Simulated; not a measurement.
# Ni4CeCd, LDA: a self-consistent calculation at fixed positions

Program: an electronic-structure code (development build), plane waves with its own PAW datasets. The cell is strained, with displaced atoms. It was generated, and needn't be a real material.

## Input

Lengths are in Å, energies in eV and positions fractional. Keys for the starting density, mixing and convergence are left out.

```yaml
crystal:
  lattice:
    - [-0.119544, 3.380066, 3.633114]
    - [3.428179, -0.077247, 3.590816]
    - [3.360822, 3.270411, -0.00989]
  atoms:
    - { symbol: Ni, position: [0.62558, 0.669728, 0.627177] }
    - { symbol: Ni, position: [0.096296, 0.619318, 0.65355] }
    - { symbol: Ni, position: [0.623425, 0.649601, 0.142536] }
    - { symbol: Ni, position: [0.626419, 0.135313, 0.614715] }
    - { symbol: Ce, position: [0.263129, 0.239755, 0.241734] }
    - { symbol: Cd, position: [0.986195, 0.996363, 0.002249] }
kpoints:
  mp_grid: { grid: [5, 5, 5], shift: [0.5, 0.5, 0.5] }
magnetization:
  spin_polarized: false
scf:
  occupations: { method: fermi_dirac, width: 0.0248 }
  lower_state_search: "off"
hamiltonian:
  pseudopotentials: { kind: paw }
  xc: lda
basis:
  ecutwfc: 420
```

## Result

- Free energy: -37610.7251 eV per cell, -6268.4542 eV per atom (its zero depends on the PAW datasets)
- Energy extrapolated to zero smearing: -37610.7236 eV per cell
- Valence electrons: 104
- k-points at the start of the run: 63
- Spin: not polarised

Electrons near each atom are the smooth valence density's integral over a sphere (radii in Å: Ni 1.38, Ce 1.40, Cd 1.40). The spheres may overlap, only waves up to 11 Å⁻¹ are summed, and the values aren't ionic charges.

| Atom | Electrons |
|---|---|
| Ni 1 | 18.00 |
| Ni 2 | 17.92 |
| Ni 3 | 17.97 |
| Ni 4 | 17.96 |
| Ce 5 | 9.60 |
| Cd 6 | 18.98 |

Long-wave Fourier components of the smooth valence density, as its integral over the cell times exp(-iG·r), in electrons:

| h k l | d, Å | Re | Im |
|---|---|---|---|
| 1 0 0 | 4.118 | -4.68 | 18.3 |
| 0 1 0 | 4.054 | -1.27 | 18.2 |
| 0 0 1 | 3.941 | -5.18 | 14.6 |
| 1 1 1 | 3.927 | -5.52 | -14.2 |
| 1 1 0 | 3.616 | 0.51 | 2.11 |
| 0 1 1 | 3.450 | 6.53 | -0.27 |
| 1 0 1 | 3.360 | 10.9 | 1.17 |
| 1 0 -1 | 2.514 | 15.6 | -5.88 |
| 1 2 1 | 2.479 | 15.5 | 5.29 |
| 1 -1 0 | 2.476 | 14.0 | 3.20 |
| 2 1 1 | 2.472 | 14.8 | -0.24 |
| 0 1 -1 | 2.451 | 13.8 | 1.96 |
| 1 1 2 | 2.344 | 14.7 | 7.93 |
| 2 1 0 | 2.182 | 24.7 | 19.3 |

This state isn't known to be the ground state.
